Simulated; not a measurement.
# Mg3Tm3Nb3, r2SCAN: a self-consistent calculation at fixed positions

Program: an electronic-structure code (development build), plane waves with its own PAW datasets. The cell is a known structure type with other elements put in, at an estimated volume. It was generated, and needn't be a real material.

## Input

Lengths are in Å, energies in eV and positions fractional. Keys for the starting density, mixing and convergence are left out.

```yaml
crystal:
  lattice:
    - [3.56421, 6.173391, 0.0]
    - [-3.56421, 6.173391, 0.0]
    - [0.0, 0.0, 4.344517]
  atoms:
    - { symbol: Mg, position: [0.2433, 0.7567, 0.5] }
    - { symbol: Mg, position: [0.7567, 0.0, 0.5] }
    - { symbol: Mg, position: [0.0, 0.2433, 0.5] }
    - { symbol: Tm, position: [0.57157, 0.42843, 0.0] }
    - { symbol: Tm, position: [0.42843, 0.0, 0.0] }
    - { symbol: Tm, position: [0.0, 0.57157, 0.0] }
    - { symbol: Nb, position: [0.6667, 0.6666, 0.5] }
    - { symbol: Nb, position: [0.3333, 0.3334, 0.5] }
    - { symbol: Nb, position: [0.0, 0.0, 0.0] }
kpoints:
  mp_grid: { grid: [3, 3, 4], shift: [0.0, 0.0, 0.0] }
magnetization:
  spin_polarized: false
scf:
  occupations: { method: methfessel_paxton, width: 0.011 }
  lower_state_search: standard
hamiltonian:
  pseudopotentials: { kind: paw }
  xc: r2scan
basis:
  ecutwfc: 500
```

## Result

- Free energy: -58229.5642 eV per cell, -6469.9516 eV per atom (its zero depends on the PAW datasets)
- Energy extrapolated to zero smearing: -58229.5643 eV per cell
- Valence electrons: 138
- k-points at the start of the run: 12
- Spin: not polarised

Electrons near each atom are the smooth valence density's integral over a sphere (radii in Å: Mg 1.40, Tm 1.40, Nb 1.40). The spheres may overlap, only waves up to 11 Å⁻¹ are summed, and the values aren't ionic charges.

| Atom | Electrons |
|---|---|
| Mg 1 | 9.29 |
| Mg 2 | 9.29 |
| Mg 3 | 9.29 |
| Tm 4 | 21.00 |
| Tm 5 | 21.00 |
| Tm 6 | 21.00 |
| Nb 7 | 11.37 |
| Nb 8 | 11.37 |
| Nb 9 | 11.31 |

Long-wave Fourier components of the smooth valence density, as its integral over the cell times exp(-iG·r), in electrons:

| h k l | d, Å | Re | Im |
|---|---|---|---|
| 0 1 0 | 6.173 | -6.78 | 0.00 |
| 1 0 0 | 6.173 | -6.77 | 0.00 |
| 1 1 0 | 6.173 | -6.77 | 0.00 |
| 0 0 1 | 4.345 | 22.1 | 0.00 |
| 1 2 0 | 3.564 | -3.27 | -13.7 |
| 1 -1 0 | 3.564 | -3.27 | -13.7 |
| 2 1 0 | 3.564 | -3.27 | 13.7 |
| 0 1 1 | 3.553 | -6.14 | 0.00 |
| 0 1 -1 | 3.553 | -6.14 | 0.00 |
| 1 0 1 | 3.553 | -6.15 | 0.00 |
| 1 0 -1 | 3.553 | -6.15 | 0.00 |
| 1 1 1 | 3.553 | -6.15 | 0.00 |
| 1 1 -1 | 3.553 | -6.15 | 0.00 |
| 0 2 0 | 3.087 | 28.8 | 0.00 |

This state isn't known to be the ground state.
